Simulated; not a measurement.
# Au4Se8Na4, a composed functional: a self-consistent calculation at fixed positions

Program: an electronic-structure code (development build), plane waves with its own PAW datasets. The cell is strained, with displaced atoms. It was generated, and needn't be a real material.

## Input

Lengths are in Å, energies in eV and positions fractional. Keys for the starting density, mixing and convergence are left out.

```yaml
crystal:
  lattice:
    - [7.120214, 0.117236, -0.055791]
    - [0.140429, 8.65933, -0.00546]
    - [-1.850783, -0.033851, 6.739652]
  atoms:
    - { symbol: Au, position: [0.232332, 0.618864, 0.038801] }
    - { symbol: Au, position: [0.759661, 0.140141, 0.500525] }
    - { symbol: Au, position: [0.813872, 0.363305, 0.046141] }
    - { symbol: Au, position: [0.244199, 0.876058, 0.504605] }
    - { symbol: Se, position: [0.430924, 0.85151, 0.308949] }
    - { symbol: Se, position: [0.595618, 0.353713, 0.275015] }
    - { symbol: Se, position: [0.624815, 0.133868, 0.807114] }
    - { symbol: Se, position: [0.425354, 0.61449, 0.790307] }
    - { symbol: Na, position: [0.299293, 0.38115, 0.494508] }
    - { symbol: Na, position: [0.726621, 0.873129, 0.007154] }
    - { symbol: Na, position: [0.759652, 0.698208, 0.580592] }
    - { symbol: Na, position: [0.281296, 0.157821, 0.052803] }
    - { symbol: Se, position: [0.969355, 0.616154, 0.206553] }
    - { symbol: Se, position: [0.019233, 0.03346, 0.271267] }
    - { symbol: Se, position: [0.081859, 0.360686, 0.778666] }
    - { symbol: Se, position: [0.938009, 0.941261, 0.719364] }
kpoints:
  mp_grid: { grid: [3, 2, 3], shift: [0.5, 0.5, 0.0] }
magnetization:
  spin_polarized: false
scf:
  occupations: { method: gaussian, width: 0.0334 }
  lower_state_search: "off"
hamiltonian:
  pseudopotentials: { kind: paw }
  xc: { exchange: pbe, correlation: lyp }
basis:
  ecutwfc: 420
```

## Result

- Free energy: -102245.0232 eV per cell, -6390.3139 eV per atom (its zero depends on the PAW datasets)
- Energy extrapolated to zero smearing: -102245.0232 eV per cell
- Valence electrons: 240
- k-points at the start of the run: 9
- Spin: not polarised

Electrons near each atom are the smooth valence density's integral over a sphere (radii in Å: Au 1.40, Se 1.40, Na 1.40). The spheres may overlap, only waves up to 11 Å⁻¹ are summed, and the values aren't ionic charges.

| Atom | Electrons |
|---|---|
| Au 1 | 17.77 |
| Au 2 | 17.87 |
| Au 3 | 17.71 |
| Au 4 | 18.06 |
| Se 5 | 15.29 |
| Se 6 | 15.05 |
| Se 7 | 14.93 |
| Se 8 | 14.93 |
| Na 9 | 8.22 |
| Na 10 | 8.36 |
| Na 11 | 8.32 |
| Na 12 | 8.29 |
| Se 13 | 15.00 |
| Se 14 | 15.01 |
| Se 15 | 14.78 |
| Se 16 | 15.03 |

Long-wave Fourier components of the smooth valence density, as the integral over the cell of the density times exp(-iG·r), in electrons:

| h k l | d, Å | Re | Im |
|---|---|---|---|
| 0 1 0 | 8.656 | 7.36 | -1.75 |
| 1 0 0 | 6.849 | 11.9 | 4.42 |
| 0 0 1 | 6.725 | 2.51 | -7.78 |
| 1 0 -1 | 5.625 | 10.8 | 2.99 |
| 1 1 0 | 5.454 | 40.0 | 12.2 |
| 0 1 -1 | 5.313 | -40.4 | -8.57 |
| 0 1 1 | 5.308 | -30.1 | -2.29 |
| 1 -1 0 | 5.291 | -28.7 | 15.4 |
| 1 1 -1 | 4.774 | 1.97 | 10.4 |
| 1 -1 -1 | 4.660 | 26.8 | -8.17 |
| 0 2 0 | 4.328 | 1.53 | 6.20 |
| 1 0 1 | 4.254 | 2.76 | -0.43 |
| 1 1 1 | 3.847 | -34.7 | -0.97 |
| 1 -1 1 | 3.790 | -48.2 | 21.5 |

This state isn't known to be the ground state.
